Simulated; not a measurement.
# V2O8Ti3, PBE +U: a self-consistent calculation at fixed positions

Program: an electronic-structure code (development build), plane waves with its own PAW datasets. The cell is a known structure type with other elements put in, at an estimated volume. It was generated, and needn't be a real material.

## Input

Lengths are in Å, energies in eV and positions fractional. Keys for the starting density, mixing and convergence are left out.

```yaml
crystal:
  lattice:
    - [4.90673351, 2.85192787, 0.0]
    - [4.90673351, -2.85192787, 0.0]
    - [1.14803915, 0.0, -4.83766899]
  atoms:
    - { symbol: V, position: [0.2803, 0.2803, 0.5693], spin: 2.0 }
    - { symbol: V, position: [0.7197, 0.7197, 0.4307], spin: -2.0 }
    - { symbol: O, position: [0.346, 0.8916, 0.6335], spin: 0.0 }
    - { symbol: O, position: [0.1084, 0.654, 0.3665], spin: 0.0 }
    - { symbol: O, position: [0.654, 0.1084, 0.3665], spin: 0.0 }
    - { symbol: O, position: [0.8916, 0.346, 0.6335], spin: 0.0 }
    - { symbol: O, position: [0.1021, 0.1021, 0.1366], spin: 0.0 }
    - { symbol: O, position: [0.8979, 0.8979, 0.8634], spin: 0.0 }
    - { symbol: O, position: [0.3964, 0.3964, 0.8887], spin: 0.0 }
    - { symbol: O, position: [0.6036, 0.6036, 0.1113], spin: 0.0 }
    - { symbol: Ti, position: [0.2589, 0.7411, 0.0], spin: 1.0 }
    - { symbol: Ti, position: [0.7411, 0.2589, 0.0], spin: -1.0 }
    - { symbol: Ti, position: [0.0, 0.0, 0.5], spin: 1.0 }
kpoints:
  mp_grid: { grid: [4, 4, 4], shift: [0.0, 0.0, 0.0] }
magnetization:
  spin_polarized: true
scf:
  occupations: { method: fermi_dirac, width: 0.088 }
hamiltonian:
  pseudopotentials: { kind: paw }
  xc: pbe
  hubbard:
    projectors: atomic
    sites:
      - { species: Ti, l: d, u_eff: 3.47 }
      - { species: V, l: d, u_eff: 3.81 }
basis:
  ecutwfc: 420
```

## Result

- Free energy: -17858.6367 eV per cell, -1373.7413 eV per atom (its zero depends on the PAW datasets)
- Energy extrapolated to zero smearing: -17858.6342 eV per cell
- Valence electrons: 110
- k-points at the start of the run: 36
- Spin: collinear
- Total spin moment of the cell: about 0.0 μB

Electrons near each atom are the smooth valence density's integral over a sphere (radii in Å: V 1.40, O 0.95, Ti 1.40). The spheres may overlap, only waves up to 11 Å⁻¹ are summed, and the values aren't ionic charges. The spin moments are the program's own, from other spheres that don't overlap.

| Atom | Electrons | Spin moment, μB |
|---|---|---|
| V 1 | 12.61 | 2.05 |
| V 2 | 12.61 | -2.05 |
| O 3 | 5.88 | 0.00 |
| O 4 | 5.88 | 0.00 |
| O 5 | 5.88 | 0.00 |
| O 6 | 5.88 | 0.00 |
| O 7 | 5.82 | 0.00 |
| O 8 | 5.82 | 0.00 |
| O 9 | 5.79 | -0.02 |
| O 10 | 5.79 | 0.02 |
| Ti 11 | 12.39 | 0.00 |
| Ti 12 | 12.39 | 0.00 |
| Ti 13 | 12.54 | 0.00 |

Long-wave Fourier components of the smooth valence density, as its integral over the cell times exp(-iG·r), in electrons:

| h k l | d, Å | Re | Im |
|---|---|---|---|
| 0 1 0 | 4.897 | 6.70 | 0.00 |
| 1 0 0 | 4.897 | 6.70 | 0.00 |
| 0 0 1 | 4.838 | -8.86 | 0.00 |
| 1 1 0 | 4.774 | 16.2 | 0.00 |
| 1 1 1 | 3.875 | 26.0 | 0.00 |
| 0 1 1 | 3.665 | 0.52 | 0.00 |
| 1 0 1 | 3.665 | 0.52 | 0.00 |
| 0 1 -1 | 3.254 | -15.7 | 0.00 |
| 1 0 -1 | 3.254 | -15.7 | 0.00 |
| 1 1 -1 | 3.063 | 25.4 | 0.00 |
| 1 -1 0 | 2.852 | 10.1 | 0.00 |
| 1 2 0 | 2.779 | 13.3 | 0.00 |
| 2 1 0 | 2.779 | 13.3 | 0.00 |
| 1 2 1 | 2.652 | -18.3 | 0.00 |

This state isn't known to be the ground state.
